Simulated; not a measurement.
# I2Ag2, PBE: a self-consistent calculation at fixed positions

Program: an electronic-structure code (development build), plane waves with its own PAW datasets. The cell is a crystal's, with a point defect. It was generated, and needn't be a real material.

## Input

Lengths are in Å, energies in eV and positions fractional. Keys for the starting density, mixing and convergence are left out.

```yaml
crystal:
  lattice:
    - [4.367646, -0.078953, -0.096622]
    - [-2.252198, 3.96269, 0.048336]
    - [-0.158945, 4.7e-05, 7.561367]
  atoms:
    - { symbol: I, position: [0.299278, 0.668897, 0.041826] }
    - { symbol: Ag, position: [0.643402, 0.344788, 0.523309] }
    - { symbol: I, position: [0.337786, 0.722254, 0.373135] }
    - { symbol: Ag, position: [0.62458, 0.330678, 0.904698] }
kpoints:
  mp_grid: { grid: [5, 5, 3], shift: [0.0, 0.5, 0.5] }
magnetization:
  spin_polarized: false
scf:
  occupations: { method: fermi_dirac }
  lower_state_search: "off"
hamiltonian:
  pseudopotentials: { kind: paw }
  xc: pbe
basis:
  ecutwfc: 420
```

## Result

- Free energy: -30204.2848 eV per cell, -7551.0712 eV per atom (its zero depends on the PAW datasets)
- Energy extrapolated to zero smearing: -30204.2715 eV per cell
- Valence electrons: 72
- k-points at the start of the run: 38
- Spin: not polarised

Electrons near each atom are the smooth valence density's integral over a sphere (radii in Å: I 1.40, Ag 1.40). The spheres may overlap, only waves up to 11 Å⁻¹ are summed, and the values aren't ionic charges.

| Atom | Electrons |
|---|---|
| I 1 | 15.26 |
| Ag 2 | 18.00 |
| I 3 | 15.25 |
| Ag 4 | 18.02 |

Long-wave Fourier components of the smooth valence density, as its integral over the cell times exp(-iG·r), in electrons:

| h k l | d, Å | Re | Im |
|---|---|---|---|
| 0 0 1 | 7.556 | 1.18 | -2.36 |
| 0 1 0 | 3.921 | -23.5 | -2.45 |
| 1 -1 0 | 3.871 | -25.8 | -11.2 |
| 0 0 2 | 3.778 | 29.2 | 15.3 |
| 1 0 0 | 3.756 | -29.1 | 0.09 |
| 1 -1 -1 | 3.499 | -17.6 | -0.53 |
| 0 1 -1 | 3.482 | -20.9 | 5.20 |
| 0 1 1 | 3.479 | 17.2 | 1.01 |
| 1 0 -1 | 3.415 | 17.8 | -4.60 |
| 1 -1 1 | 3.394 | 16.2 | 9.94 |
| 1 0 1 | 3.314 | -15.1 | -7.78 |
| 1 -1 -2 | 2.756 | -14.5 | -3.48 |
| 0 1 -2 | 2.722 | -13.9 | -3.58 |
| 0 1 2 | 2.719 | -10.5 | -9.05 |

This state isn't known to be the ground state.
